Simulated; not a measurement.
# Br5Au2Rb2Cl, PBE0: a self-consistent calculation at fixed positions

Program: an electronic-structure code (development build), plane waves with its own PAW datasets. The cell is a crystal's, with a point defect. It was generated, and needn't be a real material.

## Input

Lengths are in Å, energies in eV and positions fractional. Keys for the starting density, mixing and convergence are left out.

```yaml
crystal:
  lattice:
    - [0.11149, 7.180325, 0.185212]
    - [3.026684, -3.400829, 5.294121]
    - [5.554089, 3.531975, -5.460949]
  atoms:
    - { symbol: Br, position: [0.288014, 0.209889, 0.634412] }
    - { symbol: Br, position: [0.707046, 0.791729, 0.382364] }
    - { symbol: Au, position: [0.995443, 0.99167, 0.99401] }
    - { symbol: Rb, position: [0.781884, 0.286175, 0.738591] }
    - { symbol: Rb, position: [0.234655, 0.712401, 0.245805] }
    - { symbol: Au, position: [0.519427, 0.491411, 0.503087] }
    - { symbol: Br, position: [0.289501, 0.277191, 0.168512] }
    - { symbol: Cl, position: [0.175182, 0.734099, 0.832459] }
    - { symbol: Br, position: [0.714157, 0.748101, 0.833467] }
    - { symbol: Br, position: [0.794812, 0.226637, 0.153511] }
kpoints:
  mp_grid: { grid: [2, 2, 1], shift: [0, 0, 0] }
magnetization:
  spin_polarized: false
scf:
  occupations: { method: gaussian, width: 0.0631 }
hamiltonian:
  pseudopotentials: { kind: paw }
  xc: pbe0
basis:
  ecutwfc: 420
```

## Result

The hybrid ran on the mesh above. Its free energy and density were then corrected to a 3×3×3 mesh, by adding the change that a PBE run showed between the two meshes.

- Free energy: -47851.5627 eV per cell, -4785.1563 eV per atom (its zero depends on the PAW datasets)
- Valence electrons: 98
- k-points at the start of the run: 4
- Spin: not polarised

Electrons near each atom are the smooth valence density's integral over a sphere (radii in Å: Br 1.40, Au 1.40, Rb 1.40, Cl 1.28). The spheres may overlap, only waves up to 11 Å⁻¹ are summed, and the values aren't ionic charges.

| Atom | Electrons |
|---|---|
| Br 1 | 6.29 |
| Br 2 | 6.26 |
| Au 3 | 17.92 |
| Rb 4 | 7.45 |
| Rb 5 | 7.45 |
| Au 6 | 18.06 |
| Br 7 | 6.05 |
| Cl 8 | 6.24 |
| Br 9 | 6.09 |
| Br 10 | 6.20 |

Long-wave Fourier components of the smooth valence density, as its integral over the cell times exp(-iG·r), in electrons:

| h k l | d, Å | Re | Im |
|---|---|---|---|
| 0 0 1 | 7.530 | 3.61 | 1.86 |
| 1 0 0 | 6.137 | 0.81 | 2.46 |
| 0 1 0 | 5.973 | -1.23 | 0.35 |
| 1 -1 1 | 5.848 | 0.88 | 3.37 |
| 1 0 1 | 5.552 | 28.7 | 0.08 |
| 0 1 -1 | 5.440 | 28.0 | 1.84 |
| 1 -1 0 | 5.327 | 28.2 | -1.39 |
| 1 0 -1 | 4.228 | 36.9 | -3.82 |
| 0 1 1 | 4.169 | 28.8 | 1.78 |
| 1 -1 2 | 4.134 | 36.9 | -1.76 |
| 0 0 2 | 3.765 | 9.05 | -0.33 |
| 1 0 2 | 3.686 | -8.83 | 5.83 |
| 1 1 0 | 3.678 | 28.9 | 2.18 |
| 0 1 -2 | 3.656 | 24.5 | -1.53 |

This state isn't known to be the ground state.
